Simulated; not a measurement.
# BiPbYIO4, PBE: a self-consistent calculation at fixed positions

Program: an electronic-structure code (development build), plane waves with its own PAW datasets. The cell is a crystal's, with a point defect. It was generated, and needn't be a real material.

## Input

Lengths are in Å, energies in eV and positions fractional. Keys for the starting density, mixing and convergence are left out.

```yaml
crystal:
  lattice:
    - [3.798453, 0.013122, -0.020341]
    - [0.013122, 3.807984, -0.010867]
    - [-0.04985, -0.026631, 9.348359]
  atoms:
    - { symbol: Bi, position: [0.491625, 0.487118, 0.739236] }
    - { symbol: Pb, position: [0.512869, 0.501042, 0.258131] }
    - { symbol: "Y", position: [0.001704, 0.996044, 0.999676] }
    - { symbol: I, position: [0.004004, 0.006692, 0.501546] }
    - { symbol: O, position: [0.495172, 0.002165, 0.85152] }
    - { symbol: O, position: [0.017554, 0.503122, 0.854948] }
    - { symbol: O, position: [0.496044, 0.001495, 0.138161] }
    - { symbol: O, position: [0.01349, 0.498802, 0.138492] }
kpoints:
  mp_grid: { grid: [5, 5, 2], shift: [0.5, 0.5, 0.5] }
magnetization:
  spin_polarized: false
scf:
  occupations: { method: fermi_dirac }
  lower_state_search: "off"
hamiltonian:
  pseudopotentials: { kind: paw }
  xc: pbe
basis:
  ecutwfc: 420
```

## Result

- Free energy: -37937.8556 eV per cell, -4742.2320 eV per atom (its zero depends on the PAW datasets)
- Energy extrapolated to zero smearing: -37937.8210 eV per cell
- Valence electrons: 81
- k-points at the start of the run: 25
- Spin: not polarised

Electrons near each atom are the smooth valence density's integral over a sphere (radii in Å: Bi 1.40, Pb 1.40, Y 1.40, I 1.40, O 0.95). The spheres may overlap, only waves up to 11 Å⁻¹ are summed, and the values aren't ionic charges.

| Atom | Electrons |
|---|---|
| Bi 1 | 12.89 |
| Pb 2 | 12.09 |
| Y 3 | 9.07 |
| I 4 | 15.11 |
| O 5 | 5.75 |
| O 6 | 5.75 |
| O 7 | 5.71 |
| O 8 | 5.71 |

Long-wave Fourier components of the smooth valence density, as its integral over the cell times exp(-iG·r), in electrons:

| h k l | d, Å | Re | Im |
|---|---|---|---|
| 0 0 1 | 9.348 | 7.04 | 1.40 |
| 0 0 2 | 4.674 | -4.81 | -0.94 |
| 0 1 0 | 3.808 | 0.01 | -1.11 |
| 1 0 0 | 3.798 | -0.02 | -1.41 |
| 0 1 -1 | 3.534 | -4.80 | 0.88 |
| 1 0 -1 | 3.532 | -5.28 | -0.14 |
| 0 1 1 | 3.520 | -3.39 | 0.42 |
| 1 0 1 | 3.506 | -2.67 | -0.99 |
| 0 0 3 | 3.116 | -18.6 | -1.34 |
| 1 0 -2 | 2.963 | 30.4 | -0.45 |
| 0 1 -2 | 2.960 | 30.2 | 0.20 |
| 0 1 2 | 2.944 | 29.6 | 0.34 |
| 1 0 2 | 2.932 | 30.1 | -0.09 |
| 1 1 0 | 2.698 | 10.5 | 0.52 |

This state isn't known to be the ground state.
